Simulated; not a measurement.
# PdCl, a composed functional: a self-consistent calculation at fixed positions

Program: an electronic-structure code (development build), plane waves with its own PAW datasets. The cell is a known structure type with other elements put in, at an estimated volume. It was generated, and needn't be a real material.

## Input

Lengths are in Å, energies in eV and positions fractional. Keys for the starting density, mixing and convergence are left out.

```yaml
crystal:
  lattice:
    - [0.0, 2.602094, 2.602094]
    - [2.602094, 0.0, 2.602094]
    - [2.602094, 2.602094, 0.0]
  atoms:
    - { symbol: Pd, position: [0.0, 0.0, 0.0], spin: 1.0 }
    - { symbol: Cl, position: [0.5, 0.5, 0.5] }
kpoints:
  mp_grid: { grid: [6, 6, 6], shift: [0, 0, 0] }
magnetization:
  spin_polarized: true
scf:
  occupations: { method: fermi_dirac }
hamiltonian:
  pseudopotentials: { kind: paw }
  xc: { exchange: pbe, correlation: pbe, exx: { coeff: 0.087 } }
basis:
  ecutwfc: 420
```

## Result

- Free energy: -8053.1873 eV per cell, -4026.5936 eV per atom (its zero depends on the PAW datasets)
- Energy extrapolated to zero smearing: -8053.1776 eV per cell
- Valence electrons: 25
- k-points at the start of the run: 16
- Spin: collinear
- Total spin moment of the cell: about -0.7 μB

Electrons near each atom are the smooth valence density's integral over a sphere (radii in Å: Pd 1.40, Cl 1.28). The spheres may overlap, only waves up to 11 Å⁻¹ are summed, and the values aren't ionic charges. The spin moments are the program's own, from other spheres that don't overlap.

| Atom | Electrons | Spin moment, μB |
|---|---|---|
| Pd 1 | 17.11 | -0.51 |
| Cl 2 | 6.27 | -0.15 |

Long-wave Fourier components of the smooth valence density, as its integral over the cell times exp(-iG·r), in electrons:

| h k l | d, Å | Re | Im |
|---|---|---|---|
| 0 0 1 | 3.005 | 8.23 | 0.00 |
| 0 1 0 | 3.005 | 8.23 | 0.00 |
| 1 0 0 | 3.005 | 8.23 | 0.00 |
| 1 1 1 | 3.005 | 8.23 | 0.00 |
| 0 1 1 | 2.602 | 13.0 | 0.00 |
| 1 0 1 | 2.602 | 13.0 | 0.00 |
| 1 1 0 | 2.602 | 13.0 | 0.00 |
| 0 1 -1 | 1.840 | 7.54 | 0.00 |
| 1 0 -1 | 1.840 | 7.54 | 0.00 |
| 1 1 2 | 1.840 | 7.54 | 0.00 |
| 1 2 1 | 1.840 | 7.54 | 0.00 |
| 1 -1 0 | 1.840 | 7.54 | 0.00 |
| 2 1 1 | 1.840 | 7.54 | 0.00 |
| 0 1 2 | 1.569 | 4.38 | 0.00 |

This state isn't known to be the ground state.
